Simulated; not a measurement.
# In2Fe2O6, PBE: a self-consistent calculation at fixed positions

Program: an electronic-structure code (development build), plane waves with its own PAW datasets. The cell matches entry 2009424 of the Crystallography Open Database, at 1.020 times its volume per atom.

## Input

Lengths are in Å, energies in eV and positions fractional. Keys for the starting density, mixing and convergence are left out.

```yaml
crystal:
  lattice:
    - [3.349177, 0.0, 0.0]
    - [-1.674589, 2.900476, 0.0]
    - [0.0, 0.0, 12.256156]
  atoms:
    - { symbol: In, position: [0.0, 0.0, 0.0] }
    - { symbol: In, position: [0.0, 0.0, 0.5] }
    - { symbol: Fe, position: [0.66667, 0.33333, 0.25] }
    - { symbol: Fe, position: [0.33333, 0.66667, 0.75] }
    - { symbol: O, position: [0.66667, 0.33333, 0.085] }
    - { symbol: O, position: [0.33333, 0.66667, 0.585] }
    - { symbol: O, position: [0.66667, 0.33333, 0.415] }
    - { symbol: O, position: [0.33333, 0.66667, 0.915] }
    - { symbol: O, position: [0.0, 0.0, 0.25] }
    - { symbol: O, position: [0.0, 0.0, 0.75] }
kpoints:
  mp_grid: { grid: [6, 6, 2], shift: [0.0, 0.0, 0.0] }
magnetization:
  spin_polarized: false
scf:
  occupations: { method: fermi_dirac }
  lower_state_search: "off"
hamiltonian:
  pseudopotentials: { kind: paw }
  xc: pbe
basis:
  ecutwfc: 420
```

## Result

- Free energy: -23558.2619 eV per cell, -2355.8262 eV per atom (its zero depends on the PAW datasets)
- Energy extrapolated to zero smearing: -23558.0642 eV per cell
- Valence electrons: 94
- k-points at the start of the run: 14
- Spin: not polarised

Electrons near each atom are the smooth valence density's integral over a sphere (radii in Å: In 1.40, Fe 1.40, O 0.95). The spheres may overlap, only waves up to 11 Å⁻¹ are summed, and the values aren't ionic charges.

| Atom | Electrons |
|---|---|
| In 1 | 11.60 |
| In 2 | 11.60 |
| Fe 3 | 16.10 |
| Fe 4 | 16.10 |
| O 5 | 5.67 |
| O 6 | 5.67 |
| O 7 | 5.67 |
| O 8 | 5.67 |
| O 9 | 5.62 |
| O 10 | 5.62 |

Long-wave Fourier components of the smooth valence density, as its integral over the cell times exp(-iG·r), in electrons:

| h k l | d, Å | Re | Im |
|---|---|---|---|
| 0 0 2 | 6.128 | -7.15 | 0.00 |
| 0 0 4 | 3.064 | 37.3 | 0.00 |
| 0 1 0 | 2.901 | 3.44 | 0.00 |
| 1 0 0 | 2.901 | 3.44 | 0.00 |
| 1 -1 0 | 2.901 | 3.44 | 0.00 |
| 1 -1 1 | 2.822 | -26.5 | 0.00 |
| 1 -1 -1 | 2.822 | 26.5 | 0.00 |
| 0 1 1 | 2.822 | -26.5 | 0.00 |
| 0 1 -1 | 2.822 | 26.5 | 0.00 |
| 1 0 1 | 2.822 | 26.5 | 0.00 |
| 1 0 -1 | 2.822 | -26.5 | 0.00 |
| 1 -1 2 | 2.622 | 11.8 | 0.00 |
| 1 -1 -2 | 2.622 | 11.8 | 0.00 |
| 0 1 2 | 2.622 | 11.8 | 0.00 |

This state isn't known to be the ground state.
